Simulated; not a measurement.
# Eu2Pd2K2F6, PBE: a self-consistent calculation at fixed positions

Program: an electronic-structure code (development build), plane waves with its own PAW datasets. The cell is a known structure type with other elements put in, then strained and with its atoms displaced. It was generated, and needn't be a real material.

## Input

Lengths are in Å, energies in eV and positions fractional. Keys for the starting density, mixing and convergence are left out.

```yaml
crystal:
  lattice:
    - [-0.040872, 4.112344, 0.055972]
    - [6.738485, -2.124251, -0.237124]
    - [2.123487, -0.120517, -7.3373]
  atoms:
    - { symbol: Eu, position: [0.664891, 0.293063, 0.917835] }
    - { symbol: Eu, position: [0.308214, 0.700348, 0.06117] }
    - { symbol: Pd, position: [0.047464, 0.038296, 0.200466] }
    - { symbol: Pd, position: [0.025384, 0.993791, 0.769948] }
    - { symbol: K, position: [0.31679, 0.68479, 0.533612] }
    - { symbol: K, position: [0.601693, 0.276849, 0.428958] }
    - { symbol: F, position: [0.847871, 0.666955, 0.845989] }
    - { symbol: F, position: [0.126538, 0.309377, 0.141091] }
    - { symbol: F, position: [0.497697, 0.993003, 0.788995] }
    - { symbol: F, position: [0.500436, 0.010879, 0.163936] }
    - { symbol: F, position: [0.162016, 0.315368, 0.734374] }
    - { symbol: F, position: [0.864566, 0.690074, 0.28243] }
kpoints:
  mp_grid: { grid: [5, 3, 3], shift: [0.0, 0.0, 0.5] }
magnetization:
  spin_polarized: false
scf:
  occupations: { method: fermi_dirac }
  lower_state_search: "off"
hamiltonian:
  pseudopotentials: { kind: paw }
  xc: pbe
basis:
  ecutwfc: 420
```

## Result

- Free energy: -39394.7485 eV per cell, -3282.8957 eV per atom (its zero depends on the PAW datasets)
- Energy extrapolated to zero smearing: -39393.8279 eV per cell
- Valence electrons: 130
- k-points at the start of the run: 23
- Spin: not polarised

Electrons near each atom are the smooth valence density's integral over a sphere (radii in Å: Eu 1.40, Pd 1.40, K 1.40, F 0.96). The spheres may overlap, only waves up to 11 Å⁻¹ are summed, and the values aren't ionic charges.

| Atom | Electrons |
|---|---|
| Eu 1 | 14.89 |
| Eu 2 | 14.83 |
| Pd 3 | 18.06 |
| Pd 4 | 17.61 |
| K 5 | 7.87 |
| K 6 | 7.87 |
| F 7 | 6.72 |
| F 8 | 6.87 |
| F 9 | 6.79 |
| F 10 | 6.81 |
| F 11 | 6.73 |
| F 12 | 6.69 |

Long-wave Fourier components of the smooth valence density, as its integral over the cell times exp(-iG·r), in electrons:

| h k l | d, Å | Re | Im |
|---|---|---|---|
| 0 0 1 | 7.266 | 30.5 | 1.90 |
| 0 1 0 | 6.395 | 21.9 | -4.42 |
| 0 1 1 | 5.758 | 10.6 | -1.55 |
| 0 1 -1 | 4.202 | 1.01 | -2.19 |
| 1 -1 0 | 3.926 | 2.46 | -6.26 |
| 1 0 0 | 3.901 | 12.3 | -9.06 |
| 0 1 2 | 3.682 | -24.6 | -2.69 |
| 1 -1 -1 | 3.642 | -8.85 | -0.14 |
| 0 0 2 | 3.633 | -23.2 | -1.88 |
| 1 0 1 | 3.539 | -2.99 | -1.62 |
| 1 0 -1 | 3.343 | 7.30 | -0.36 |
| 0 2 1 | 3.328 | -13.3 | 3.19 |
| 1 -1 1 | 3.293 | -1.92 | 0.49 |
| 0 2 0 | 3.197 | -6.10 | -8.69 |

This state isn't known to be the ground state.
